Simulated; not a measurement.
# Rh3F9, PBE: a self-consistent calculation at fixed positions

Program: an electronic-structure code (development build), plane waves with its own PAW datasets. The cell is strained, with displaced atoms. It was generated, and needn't be a real material.

## Input

Lengths are in Å, energies in eV and positions fractional. Keys for the starting density, mixing and convergence are left out.

```yaml
crystal:
  lattice:
    - [2.501882, 4.314219, -0.013085]
    - [-2.467456, 4.294343, 0.017353]
    - [-0.042475, 0.003439, 6.960126]
  atoms:
    - { symbol: Rh, position: [0.000409, 0.98889, 0.999964] }
    - { symbol: Rh, position: [0.318007, 0.345215, 0.681411] }
    - { symbol: Rh, position: [0.647826, 0.674846, 0.335381] }
    - { symbol: F, position: [0.612386, 0.011819, 0.503339] }
    - { symbol: F, position: [0.341397, 0.675815, 0.494429] }
    - { symbol: F, position: [0.99247, 0.342981, 0.501729] }
    - { symbol: F, position: [0.176182, 0.656831, 0.168794] }
    - { symbol: F, position: [0.179655, 0.183815, 0.176002] }
    - { symbol: F, position: [0.653844, 0.17369, 0.174194] }
    - { symbol: F, position: [0.842842, 0.332578, 0.832858] }
    - { symbol: F, position: [0.347329, 0.836844, 0.814476] }
    - { symbol: F, position: [0.864244, 0.787439, 0.831588] }
kpoints:
  mp_grid: { grid: [4, 4, 3], shift: [0.5, 0.0, 0.0] }
magnetization:
  spin_polarized: false
scf:
  occupations: { method: fermi_dirac }
  lower_state_search: "off"
hamiltonian:
  pseudopotentials: { kind: paw }
  xc: pbe
basis:
  ecutwfc: 420
```

## Result

- Free energy: -26471.0840 eV per cell, -2205.9237 eV per atom (its zero depends on the PAW datasets)
- Energy extrapolated to zero smearing: -26470.9229 eV per cell
- Valence electrons: 114
- k-points at the start of the run: 24
- Spin: not polarised

Electrons near each atom are the smooth valence density's integral over a sphere (radii in Å: Rh 1.40, F 0.96). The spheres may overlap, only waves up to 11 Å⁻¹ are summed, and the values aren't ionic charges.

| Atom | Electrons |
|---|---|
| Rh 1 | 17.11 |
| Rh 2 | 15.73 |
| Rh 3 | 15.98 |
| F 4 | 6.67 |
| F 5 | 6.68 |
| F 6 | 6.64 |
| F 7 | 6.71 |
| F 8 | 6.62 |
| F 9 | 6.65 |
| F 10 | 6.69 |
| F 11 | 6.64 |
| F 12 | 6.68 |

Long-wave Fourier components of the smooth valence density, as the integral over the cell of the density times exp(-iG·r), in electrons:

| h k l | d, Å | Re | Im |
|---|---|---|---|
| 0 0 1 | 6.960 | -0.41 | 0.76 |
| 1 0 0 | 4.319 | 3.74 | -3.69 |
| 1 1 0 | 4.304 | 2.69 | -1.33 |
| 0 1 0 | 4.289 | 3.24 | 1.53 |
| 1 0 -1 | 3.686 | 13.4 | -2.83 |
| 0 1 1 | 3.669 | 26.8 | -2.09 |
| 1 1 1 | 3.662 | 12.0 | 2.53 |
| 1 1 -1 | 3.659 | 28.3 | 5.55 |
| 1 0 1 | 3.653 | 31.7 | 3.66 |
| 0 1 -1 | 3.633 | 10.7 | 0.96 |
| 0 0 2 | 3.480 | -3.97 | 1.26 |
| 1 0 -2 | 2.723 | 32.8 | 3.12 |
| 0 1 2 | 2.717 | -8.72 | 1.09 |
| 1 1 2 | 2.708 | 34.0 | -1.04 |

This state isn't known to be the ground state.
